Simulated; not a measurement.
# CdCo3NIn2Yb2, r2SCAN: a self-consistent calculation at fixed positions

Program: an electronic-structure code (development build), plane waves with its own PAW datasets. The cell is a stack of two films. It was generated, and needn't be a real material.

## Input

Lengths are in Å, energies in eV and positions fractional. Keys for the starting density, mixing and convergence are left out.

```yaml
crystal:
  lattice:
    - [3.877553, 0.121524, 0.049491]
    - [0.121524, 3.874739, 0.013479]
    - [0.15623, 0.042548, 12.329212]
  atoms:
    - { symbol: Cd, position: [0.157158, 0.690968, 0.080206] }
    - { symbol: Co, position: [0.653152, 0.191287, 0.08069] }
    - { symbol: Co, position: [0.161458, 0.184378, 0.241766] }
    - { symbol: Co, position: [0.665193, 0.684482, 0.239195] }
    - { symbol: "N", position: [0.648986, 0.175425, 0.24137] }
    - { symbol: In, position: [0.978295, 0.968575, 0.598851] }
    - { symbol: In, position: [0.00582, 0.959571, 0.911675] }
    - { symbol: Yb, position: [0.503642, 0.456664, 0.444999] }
    - { symbol: Yb, position: [0.490957, 0.438669, 0.758454] }
kpoints:
  mp_grid: { grid: [5, 5, 2], shift: [0.0, 0.5, 0.5] }
magnetization:
  spin_polarized: false
scf:
  occupations: { method: fermi_dirac }
  lower_state_search: standard
hamiltonian:
  pseudopotentials: { kind: paw }
  xc: r2scan
basis:
  ecutwfc: 500
```

## Result

- Free energy: -62881.5961 eV per cell, -6986.8440 eV per atom (its zero depends on the PAW datasets)
- Energy extrapolated to zero smearing: -62881.3753 eV per cell
- Valence electrons: 150
- k-points at the start of the run: 25
- Spin: not polarised

Electrons near each atom are the smooth valence density's integral over a sphere (radii in Å: Cd 1.40, Co 1.39, N 1.02, In 1.40, Yb 1.40). The spheres may overlap, only waves up to 11 Å⁻¹ are summed, and the values aren't ionic charges.

| Atom | Electrons |
|---|---|
| Cd 1 | 19.03 |
| Co 2 | 16.66 |
| Co 3 | 16.89 |
| Co 4 | 16.97 |
| N 5 | 4.95 |
| In 6 | 11.47 |
| In 7 | 11.63 |
| Yb 8 | 21.97 |
| Yb 9 | 21.97 |

Long-wave Fourier components of the smooth valence density, as its integral over the cell times exp(-iG·r), in electrons:

| h k l | d, Å | Re | Im |
|---|---|---|---|
| 0 0 1 | 12.326 | 13.6 | -26.4 |
| 0 0 2 | 6.163 | -14.0 | -17.4 |
| 0 0 3 | 4.109 | -14.9 | -14.8 |
| 1 0 0 | 3.871 | -20.4 | 2.16 |
| 0 1 0 | 3.869 | -16.1 | -10.0 |
| 1 0 1 | 3.720 | 20.0 | -2.95 |
| 0 1 1 | 3.697 | 15.7 | 3.12 |
| 0 1 -1 | 3.685 | 15.2 | 8.64 |
| 1 0 -1 | 3.667 | 13.5 | -2.04 |
| 1 0 2 | 3.316 | 13.2 | -15.1 |
| 0 1 2 | 3.285 | 11.5 | -4.44 |
| 0 1 -2 | 3.268 | 3.19 | 20.4 |
| 1 0 -2 | 3.241 | 10.9 | 10.9 |
| 0 0 4 | 3.082 | 25.2 | -2.97 |

This state isn't known to be the ground state.
